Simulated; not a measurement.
# Br6Fe2, PBE: a self-consistent calculation at fixed positions

Program: an electronic-structure code (development build), plane waves with its own PAW datasets. The cell is a crystal's, with a point defect. It was generated, and needn't be a real material.

## Input

Lengths are in Å, energies in eV and positions fractional. Keys for the starting density, mixing and convergence are left out.

```yaml
crystal:
  lattice:
    - [3.836269, 6.63616, 0.087999]
    - [-3.698974, 6.556893, -0.098692]
    - [0.104041, -0.00344, 4.144501]
  atoms:
    - { symbol: Br, position: [0.340735, 0.027356, 0.154135] }
    - { symbol: Br, position: [0.885098, 0.375222, 0.736241] }
    - { symbol: Br, position: [0.588493, 0.367683, 0.212246] }
    - { symbol: Br, position: [0.740993, 0.871203, 0.736672] }
    - { symbol: Fe, position: [0.045321, 0.604459, 0.244755] }
    - { symbol: Br, position: [0.403433, 0.655521, 0.848169] }
    - { symbol: Br, position: [0.660828, 0.665138, 0.26678] }
    - { symbol: Fe, position: [0.331799, 0.337357, 0.792924] }
kpoints:
  mp_grid: { grid: [3, 3, 4], shift: [0.5, 0.5, 0.5] }
magnetization:
  spin_polarized: false
scf:
  occupations: { method: fermi_dirac }
  lower_state_search: "off"
hamiltonian:
  pseudopotentials: { kind: paw }
  xc: pbe
basis:
  ecutwfc: 420
```

## Result

- Free energy: -25650.0401 eV per cell, -3206.2550 eV per atom (its zero depends on the PAW datasets)
- Energy extrapolated to zero smearing: -25649.7104 eV per cell
- Valence electrons: 74
- k-points at the start of the run: 18
- Spin: not polarised

Electrons near each atom are the smooth valence density's integral over a sphere (radii in Å: Br 1.40, Fe 1.40). The spheres may overlap, only waves up to 11 Å⁻¹ are summed, and the values aren't ionic charges.

| Atom | Electrons |
|---|---|
| Br 1 | 5.99 |
| Br 2 | 5.97 |
| Br 3 | 6.07 |
| Br 4 | 5.99 |
| Fe 5 | 14.85 |
| Br 6 | 6.09 |
| Br 7 | 6.11 |
| Fe 8 | 14.94 |

Long-wave Fourier components of the smooth valence density, as its integral over the cell times exp(-iG·r), in electrons:

| h k l | d, Å | Re | Im |
|---|---|---|---|
| 1 0 0 | 6.597 | -4.83 | -7.55 |
| 1 1 0 | 6.595 | -16.2 | 12.7 |
| 0 1 0 | 6.479 | -23.6 | 0.91 |
| 0 0 1 | 4.141 | 8.74 | -0.17 |
| 2 1 0 | 3.832 | 3.63 | 9.82 |
| 1 -1 0 | 3.764 | 2.66 | -4.33 |
| 1 2 0 | 3.762 | 3.97 | -12.5 |
| 1 0 1 | 3.576 | -0.06 | -17.4 |
| 0 1 -1 | 3.561 | -16.5 | -5.16 |
| 1 1 -1 | 3.511 | 2.35 | 0.13 |
| 1 1 1 | 3.503 | -2.58 | 3.23 |
| 1 0 -1 | 3.442 | -9.41 | 4.79 |
| 0 1 1 | 3.421 | 13.2 | 0.83 |
| 2 0 0 | 3.299 | 0.73 | 6.93 |

This state isn't known to be the ground state.
